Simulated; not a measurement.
# Pt2Sn4, a composed functional: a self-consistent calculation at fixed positions

Program: an electronic-structure code (development build), plane waves with its own PAW datasets. The cell is strained, with displaced atoms. It was generated, and needn't be a real material.

## Input

Lengths are in Å, energies in eV and positions fractional. Keys for the starting density, mixing and convergence are left out.

```yaml
crystal:
  lattice:
    - [-6.597154, 3.260513, 3.262171]
    - [3.322269, 0.033848, 3.275707]
    - [3.334261, 3.310026, 0.021856]
  atoms:
    - { symbol: Pt, position: [0.990592, 0.026526, 0.016448] }
    - { symbol: Pt, position: [0.496338, 0.50045, 0.496563] }
    - { symbol: Sn, position: [0.117377, 0.396543, 0.352894] }
    - { symbol: Sn, position: [0.618255, 0.891517, 0.866649] }
    - { symbol: Sn, position: [0.366764, 0.166422, 0.082427] }
    - { symbol: Sn, position: [0.873336, 0.624472, 0.642644] }
kpoints:
  mp_grid: { grid: [3, 5, 5], shift: [0.0, 0.0, 0.0] }
magnetization:
  spin_polarized: false
scf:
  occupations: { method: methfessel_paxton, width: 0.0133 }
  lower_state_search: "off"
hamiltonian:
  pseudopotentials: { kind: paw }
  xc:
    exchange: { pbe: { weight: 1.0, kappa: 0.966, mu: 0.1786 } }
    correlation: pbesol
basis:
  ecutwfc: 420
```

## Result

- Free energy: -48958.8689 eV per cell, -8159.8115 eV per atom (its zero depends on the PAW datasets)
- Energy extrapolated to zero smearing: -48958.8688 eV per cell
- Valence electrons: 92
- k-points at the start of the run: 38
- Spin: not polarised

Electrons near each atom are the smooth valence density's integral over a sphere (radii in Å: Pt 1.40, Sn 1.40). The spheres may overlap, only waves up to 11 Å⁻¹ are summed, and the values aren't ionic charges.

| Atom | Electrons |
|---|---|
| Pt 1 | 17.05 |
| Pt 2 | 17.02 |
| Sn 3 | 12.23 |
| Sn 4 | 12.22 |
| Sn 5 | 12.22 |
| Sn 6 | 12.24 |

Long-wave Fourier components of the smooth valence density, as its integral over the cell times exp(-iG·r), in electrons:

| h k l | d, Å | Re | Im |
|---|---|---|---|
| 1 0 0 | 7.572 | 0.40 | 0.30 |
| 1 -1 -1 | 4.011 | -1.56 | 4.07 |
| 0 0 1 | 3.970 | 3.00 | 0.61 |
| 0 1 0 | 3.940 | -2.42 | -3.52 |
| 0 1 1 | 3.831 | 25.3 | -3.23 |
| 1 0 -1 | 3.797 | 26.0 | 2.41 |
| 2 0 0 | 3.786 | 26.5 | 2.16 |
| 1 -1 0 | 3.779 | 25.6 | 3.45 |
| 2 -1 -1 | 3.313 | -12.2 | 0.82 |
| 1 0 1 | 3.289 | -10.9 | -4.32 |
| 1 1 0 | 3.267 | -11.3 | 1.96 |
| 1 1 1 | 3.029 | -1.51 | -3.34 |
| 2 0 -1 | 3.013 | 1.91 | 3.36 |
| 2 -1 0 | 3.008 | -2.29 | 0.44 |

This state isn't known to be the ground state.
